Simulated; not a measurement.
# Ti6C4BrAl, PBE: a self-consistent calculation at fixed positions

Program: an electronic-structure code (development build), plane waves with its own PAW datasets. The cell is a crystal's, with a point defect. It was generated, and needn't be a real material.

## Input

Lengths are in Å, energies in eV and positions fractional. Keys for the starting density, mixing and convergence are left out.

```yaml
crystal:
  lattice:
    - [1.600707, 2.859757, -0.02027]
    - [-1.632448, 2.878083, 0.001527]
    - [-0.132898, -0.065978, 19.905024]
  atoms:
    - { symbol: Ti, position: [0.012934, 0.982222, 0.00024] }
    - { symbol: Ti, position: [0.964796, 0.004412, 0.4998] }
    - { symbol: C, position: [0.338309, 0.372071, 0.572193] }
    - { symbol: C, position: [0.634924, 0.681422, 0.065859] }
    - { symbol: C, position: [0.341665, 0.334408, 0.935472] }
    - { symbol: C, position: [0.634693, 0.718046, 0.432807] }
    - { symbol: Ti, position: [0.30915, 0.320446, 0.126113] }
    - { symbol: Ti, position: [0.660302, 0.704351, 0.632071] }
    - { symbol: Ti, position: [0.323092, 0.36429, 0.37181] }
    - { symbol: Ti, position: [0.661976, 0.687282, 0.872356] }
    - { symbol: Br, position: [0.997201, 0.967832, 0.243522] }
    - { symbol: Al, position: [0.97809, 0.977328, 0.752145] }
kpoints:
  mp_grid: { grid: [6, 6, 1], shift: [0.0, 0.5, 0.0] }
magnetization:
  spin_polarized: false
scf:
  occupations: { method: fermi_dirac }
  lower_state_search: "off"
hamiltonian:
  pseudopotentials: { kind: paw }
  xc: pbe
basis:
  ecutwfc: 420
```

## Result

- Free energy: -19328.8539 eV per cell, -1610.7378 eV per atom (its zero depends on the PAW datasets)
- Energy extrapolated to zero smearing: -19328.7339 eV per cell
- Valence electrons: 98
- k-points at the start of the run: 18
- Spin: not polarised

Electrons near each atom are the smooth valence density's integral over a sphere (radii in Å: Ti 1.40, C 1.06, Br 1.40, Al 1.40). The spheres may overlap, only waves up to 11 Å⁻¹ are summed, and the values aren't ionic charges.

| Atom | Electrons |
|---|---|
| Ti 1 | 11.03 |
| Ti 2 | 10.91 |
| C 3 | 3.67 |
| C 4 | 3.73 |
| C 5 | 3.70 |
| C 6 | 3.70 |
| Ti 7 | 10.86 |
| Ti 8 | 10.83 |
| Ti 9 | 10.82 |
| Ti 10 | 10.79 |
| Br 11 | 6.11 |
| Al 12 | 1.85 |

Long-wave Fourier components of the smooth valence density, as its integral over the cell times exp(-iG·r), in electrons:

| h k l | d, Å | Re | Im |
|---|---|---|---|
| 0 0 1 | 19.903 | 0.76 | -3.61 |
| 0 0 2 | 9.952 | 21.9 | -0.63 |
| 0 0 3 | 6.634 | 0.64 | 2.73 |
| 0 0 4 | 4.976 | -14.2 | 1.39 |
| 0 0 5 | 3.981 | 0.29 | -4.41 |
| 0 0 6 | 3.317 | 6.63 | -0.47 |
| 1 1 0 | 2.869 | -3.24 | 3.22 |
| 0 0 7 | 2.843 | -1.81 | 3.44 |
| 1 1 -1 | 2.842 | -14.1 | 0.06 |
| 1 1 1 | 2.837 | 12.1 | -5.59 |
| 0 1 0 | 2.830 | 0.50 | 3.43 |
| 0 1 1 | 2.805 | -13.3 | -0.93 |
| 1 0 0 | 2.803 | -1.71 | -0.28 |
| 0 1 -1 | 2.799 | 14.3 | 0.32 |

This state isn't known to be the ground state.
